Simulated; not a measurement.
# WSrO6Co, PBE: a self-consistent calculation at fixed positions

Program: an electronic-structure code (development build), plane waves with its own PAW datasets. The cell is a crystal's, with a point defect. It was generated, and needn't be a real material.

## Input

Lengths are in Å, energies in eV and positions fractional. Keys for the starting density, mixing and convergence are left out.

```yaml
crystal:
  lattice:
    - [-0.066946, 3.919504, 4.11765]
    - [3.942253, -0.050838, 4.101542]
    - [4.020923, 3.982066, -0.129508]
  atoms:
    - { symbol: W, position: [0.002465, 0.019457, 0.991978] }
    - { symbol: Sr, position: [0.257536, 0.25898, 0.239356] }
    - { symbol: O, position: [0.767427, 0.257929, 0.222231] }
    - { symbol: O, position: [0.259081, 0.761256, 0.243592] }
    - { symbol: O, position: [0.258227, 0.726317, 0.763942] }
    - { symbol: O, position: [0.728912, 0.249409, 0.760579] }
    - { symbol: O, position: [0.237966, 0.252499, 0.772268] }
    - { symbol: O, position: [0.748278, 0.750643, 0.263816] }
    - { symbol: Co, position: [0.493457, 0.478218, 0.520564] }
kpoints:
  mp_grid: { grid: [4, 4, 4], shift: [0.0, 0.0, 0.0] }
magnetization:
  spin_polarized: false
scf:
  occupations: { method: fermi_dirac }
  lower_state_search: "off"
hamiltonian:
  pseudopotentials: { kind: paw }
  xc: pbe
basis:
  ecutwfc: 420
```

## Result

- Free energy: -22459.3314 eV per cell, -2495.4813 eV per atom (its zero depends on the PAW datasets)
- Energy extrapolated to zero smearing: -22459.1896 eV per cell
- Valence electrons: 77
- k-points at the start of the run: 36
- Spin: not polarised

Electrons near each atom are the smooth valence density's integral over a sphere (radii in Å: W 1.40, Sr 1.40, O 0.95, Co 1.39). The spheres may overlap, only waves up to 11 Å⁻¹ are summed, and the values aren't ionic charges.

| Atom | Electrons |
|---|---|
| W 1 | 12.71 |
| Sr 2 | 7.97 |
| O 3 | 5.66 |
| O 4 | 5.58 |
| O 5 | 5.55 |
| O 6 | 5.62 |
| O 7 | 5.62 |
| O 8 | 5.48 |
| Co 9 | 16.76 |

Long-wave Fourier components of the smooth valence density, as its integral over the cell times exp(-iG·r), in electrons:

| h k l | d, Å | Re | Im |
|---|---|---|---|
| 0 0 1 | 4.781 | -1.53 | -4.40 |
| 1 0 0 | 4.685 | -5.11 | -7.51 |
| 0 1 0 | 4.662 | -5.51 | -9.90 |
| 1 1 1 | 4.586 | -5.07 | 5.07 |
| 1 1 0 | 4.171 | 27.0 | 1.22 |
| 0 1 1 | 4.013 | 27.0 | -3.35 |
| 1 0 1 | 3.975 | 26.8 | -2.39 |
| 1 0 -1 | 2.945 | 14.8 | 1.26 |
| 0 1 -1 | 2.918 | 14.0 | 0.79 |
| 1 2 1 | 2.842 | 14.0 | 0.26 |
| 2 1 1 | 2.838 | 14.4 | -0.51 |
| 1 1 2 | 2.827 | 14.2 | -3.04 |
| 1 -1 0 | 2.821 | 14.3 | 0.57 |
| 1 1 -1 | 2.541 | -2.71 | -8.34 |

This state isn't known to be the ground state.
